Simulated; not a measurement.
# Cs2F6Ni, r2SCAN: a self-consistent calculation at fixed positions

Program: an electronic-structure code (development build), plane waves with its own PAW datasets. The cell is a known structure type with other elements put in, at an estimated volume. It was generated, and needn't be a real material.

## Input

Lengths are in Å, energies in eV and positions fractional. Keys for the starting density, mixing and convergence are left out.

```yaml
crystal:
  lattice:
    - [0.0, 4.509696, 4.509696]
    - [4.509696, 0.0, 4.509696]
    - [4.509696, 4.509696, 0.0]
  atoms:
    - { symbol: Cs, position: [0.25, 0.25, 0.25] }
    - { symbol: Cs, position: [0.75, 0.75, 0.75] }
    - { symbol: F, position: [0.805, 0.195, 0.195] }
    - { symbol: F, position: [0.195, 0.805, 0.195] }
    - { symbol: F, position: [0.195, 0.805, 0.805] }
    - { symbol: F, position: [0.805, 0.195, 0.805] }
    - { symbol: F, position: [0.195, 0.195, 0.805] }
    - { symbol: F, position: [0.805, 0.805, 0.195] }
    - { symbol: Ni, position: [0.0, 0.0, 0.0] }
kpoints:
  mp_grid: { grid: [4, 4, 4], shift: [0.0, 0.0, 0.0] }
magnetization:
  spin_polarized: false
scf:
  occupations: { method: methfessel_paxton, width: 0.0543 }
  lower_state_search: "off"
hamiltonian:
  pseudopotentials: { kind: paw }
  xc: r2scan
basis:
  ecutwfc: 500
```

## Result

- Free energy: -22080.7531 eV per cell, -2453.4170 eV per atom (its zero depends on the PAW datasets)
- Energy extrapolated to zero smearing: -22080.7531 eV per cell
- Valence electrons: 78
- k-points at the start of the run: 8
- Spin: not polarised

Electrons near each atom are the smooth valence density's integral over a sphere (radii in Å: Cs 1.40, F 0.96, Ni 1.38). The spheres may overlap, only waves up to 11 Å⁻¹ are summed, and the values aren't ionic charges.

| Atom | Electrons |
|---|---|
| Cs 1 | 6.68 |
| Cs 2 | 6.68 |
| F 3 | 6.73 |
| F 4 | 6.73 |
| F 5 | 6.73 |
| F 6 | 6.73 |
| F 7 | 6.73 |
| F 8 | 6.73 |
| Ni 9 | 20.19 |

Long-wave Fourier components of the smooth valence density, as its integral over the cell times exp(-iG·r), in electrons:

| h k l | d, Å | Re | Im |
|---|---|---|---|
| 0 0 1 | 5.207 | 29.1 | 0.00 |
| 0 1 0 | 5.207 | 29.1 | 0.00 |
| 1 0 0 | 5.207 | 29.1 | 0.00 |
| 1 1 1 | 5.207 | 29.1 | 0.00 |
| 0 1 1 | 4.510 | 20.3 | 0.00 |
| 1 0 1 | 4.510 | 20.3 | 0.00 |
| 1 1 0 | 4.510 | 20.3 | 0.00 |
| 0 1 -1 | 3.189 | 14.1 | 0.00 |
| 1 0 -1 | 3.189 | 14.1 | 0.00 |
| 1 1 2 | 3.189 | 14.1 | 0.00 |
| 1 2 1 | 3.189 | 14.1 | 0.00 |
| 1 -1 0 | 3.189 | 14.1 | 0.00 |
| 2 1 1 | 3.189 | 14.1 | 0.00 |
| 0 1 2 | 2.719 | 10.6 | 0.00 |

This state isn't known to be the ground state.
